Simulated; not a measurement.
# Be3F6, r2SCAN: a self-consistent calculation at fixed positions

Program: an electronic-structure code (development build), plane waves with its own PAW datasets. The cell matches entry 1531931 of the Crystallography Open Database, at 1.006 times its volume per atom.

## Input

Lengths are in Å, energies in eV and positions fractional. Keys for the starting density, mixing and convergence are left out.

```yaml
crystal:
  lattice:
    - [4.91056516, 0.0, 0.0]
    - [-2.45528258, 4.25266969, 0.0]
    - [0.0, 0.0, 5.39160011]
  atoms:
    - { symbol: Be, position: [0.5, 0.0, 0.0] }
    - { symbol: Be, position: [0.5, 0.5, 0.33333] }
    - { symbol: Be, position: [0.0, 0.5, 0.66667] }
    - { symbol: F, position: [0.211, 0.422, 0.5] }
    - { symbol: F, position: [0.789, 0.211, 0.83333] }
    - { symbol: F, position: [0.578, 0.789, 0.16667] }
    - { symbol: F, position: [0.789, 0.578, 0.5] }
    - { symbol: F, position: [0.211, 0.789, 0.83333] }
    - { symbol: F, position: [0.422, 0.211, 0.16667] }
kpoints:
  mp_grid: { grid: [4, 4, 4], shift: [0.0, 0.0, 0.5] }
magnetization:
  spin_polarized: false
scf:
  occupations: { method: methfessel_paxton, width: 0.2834 }
  lower_state_search: "off"
hamiltonian:
  pseudopotentials: { kind: paw }
  xc: r2scan
basis:
  ecutwfc: 500
```

## Result

- Free energy: -5152.5540 eV per cell, -572.5060 eV per atom (its zero depends on the PAW datasets)
- Energy extrapolated to zero smearing: -5152.5540 eV per cell
- Valence electrons: 48
- k-points at the start of the run: 8
- Spin: not polarised

Electrons near each atom are the smooth valence density's integral over a sphere (radii in Å: Be 1.31, F 0.96). The spheres may overlap, only waves up to 11 Å⁻¹ are summed, and the values aren't ionic charges.

| Atom | Electrons |
|---|---|
| Be 1 | 5.56 |
| Be 2 | 5.57 |
| Be 3 | 5.57 |
| F 4 | 6.85 |
| F 5 | 6.85 |
| F 6 | 6.85 |
| F 7 | 6.85 |
| F 8 | 6.85 |
| F 9 | 6.85 |

Long-wave Fourier components of the smooth valence density, as its integral over the cell times exp(-iG·r), in electrons:

| h k l | d, Å | Re | Im |
|---|---|---|---|
| 1 0 0 | 4.253 | -5.78 | 0.00 |
| 0 1 0 | 4.253 | -5.78 | 0.00 |
| 1 -1 0 | 4.253 | -5.78 | 0.00 |
| 0 1 1 | 3.339 | 14.1 | 0.00 |
| 0 1 -1 | 3.339 | 14.1 | 0.00 |
| 1 0 1 | 3.339 | -7.06 | 12.2 |
| 1 0 -1 | 3.339 | -7.06 | -12.2 |
| 1 -1 1 | 3.339 | -7.06 | -12.2 |
| 1 -1 -1 | 3.339 | -7.06 | 12.2 |
| 1 1 0 | 2.455 | -3.45 | 0.00 |
| 2 -1 0 | 2.455 | -3.45 | 0.00 |
| 1 -2 0 | 2.455 | -3.45 | 0.00 |
| 1 0 2 | 2.277 | 5.01 | 8.68 |
| 1 0 -2 | 2.277 | 5.01 | -8.68 |

This state isn't known to be the ground state.
